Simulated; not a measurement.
# Sr2Mg2F8, PBE: a self-consistent calculation at fixed positions

Program: an electronic-structure code (development build), plane waves with its own PAW datasets. The cell is strained, with displaced atoms. It was generated, and needn't be a real material.

## Input

Lengths are in Å, energies in eV and positions fractional. Keys for the starting density, mixing and convergence are left out.

```yaml
crystal:
  lattice:
    - [3.93009, -0.024645, 0.027462]
    - [2.010392, -7.217219, 0.017529]
    - [-0.039328, 0.002956, -5.585207]
  atoms:
    - { symbol: Sr, position: [0.368654, 0.315203, 0.955358] }
    - { symbol: Sr, position: [0.657049, 0.681873, 0.453382] }
    - { symbol: Mg, position: [0.923796, 0.164859, 0.404553] }
    - { symbol: Mg, position: [0.070991, 0.835805, 0.899915] }
    - { symbol: F, position: [0.831824, 0.324781, 0.695133] }
    - { symbol: F, position: [0.166867, 0.675798, 0.194083] }
    - { symbol: F, position: [0.027221, 0.934005, 0.576639] }
    - { symbol: F, position: [0.964608, 0.068574, 0.077158] }
    - { symbol: F, position: [0.799582, 0.404657, 0.214049] }
    - { symbol: F, position: [0.202004, 0.59529, 0.703995] }
    - { symbol: F, position: [0.418648, 0.164248, 0.385803] }
    - { symbol: F, position: [0.580436, 0.832883, 0.883294] }
kpoints:
  mp_grid: { grid: [5, 3, 3], shift: [0.5, 0.0, 0.5] }
magnetization:
  spin_polarized: false
scf:
  occupations: { method: fermi_dirac }
  lower_state_search: "off"
hamiltonian:
  pseudopotentials: { kind: paw }
  xc: pbe
basis:
  ecutwfc: 420
```

## Result

- Free energy: -17425.0123 eV per cell, -1452.0844 eV per atom (its zero depends on the PAW datasets)
- Energy extrapolated to zero smearing: -17425.0123 eV per cell
- Valence electrons: 96
- k-points at the start of the run: 23
- Spin: not polarised

Electrons near each atom are the smooth valence density's integral over a sphere (radii in Å: Sr 1.40, Mg 1.40, F 0.96). The spheres may overlap, only waves up to 11 Å⁻¹ are summed, and the values aren't ionic charges.

| Atom | Electrons |
|---|---|
| Sr 1 | 8.04 |
| Sr 2 | 8.05 |
| Mg 3 | 10.09 |
| Mg 4 | 10.04 |
| F 5 | 6.75 |
| F 6 | 6.75 |
| F 7 | 6.78 |
| F 8 | 6.78 |
| F 9 | 6.76 |
| F 10 | 6.76 |
| F 11 | 6.76 |
| F 12 | 6.76 |

Long-wave Fourier components of the smooth valence density, as its integral over the cell times exp(-iG·r), in electrons:

| h k l | d, Å | Re | Im |
|---|---|---|---|
| 0 1 0 | 7.205 | 4.37 | -0.10 |
| 0 0 1 | 5.585 | -0.57 | 0.08 |
| 0 1 -1 | 4.416 | 10.9 | 5.30 |
| 0 1 1 | 4.412 | -10.4 | 5.72 |
| 1 1 0 | 3.803 | 19.2 | 0.67 |
| 1 0 0 | 3.779 | 17.7 | 1.10 |
| 0 2 0 | 3.602 | -15.5 | -0.32 |
| 1 1 -1 | 3.164 | 6.35 | 8.35 |
| 1 0 -1 | 3.149 | -5.14 | -7.09 |
| 1 1 1 | 3.123 | -5.45 | 8.80 |
| 1 0 1 | 3.111 | 3.70 | -7.17 |
| 1 2 0 | 3.060 | -1.88 | -0.48 |
| 0 2 -1 | 3.028 | 17.6 | 16.6 |
| 0 2 1 | 3.026 | -18.4 | 16.3 |

This state isn't known to be the ground state.
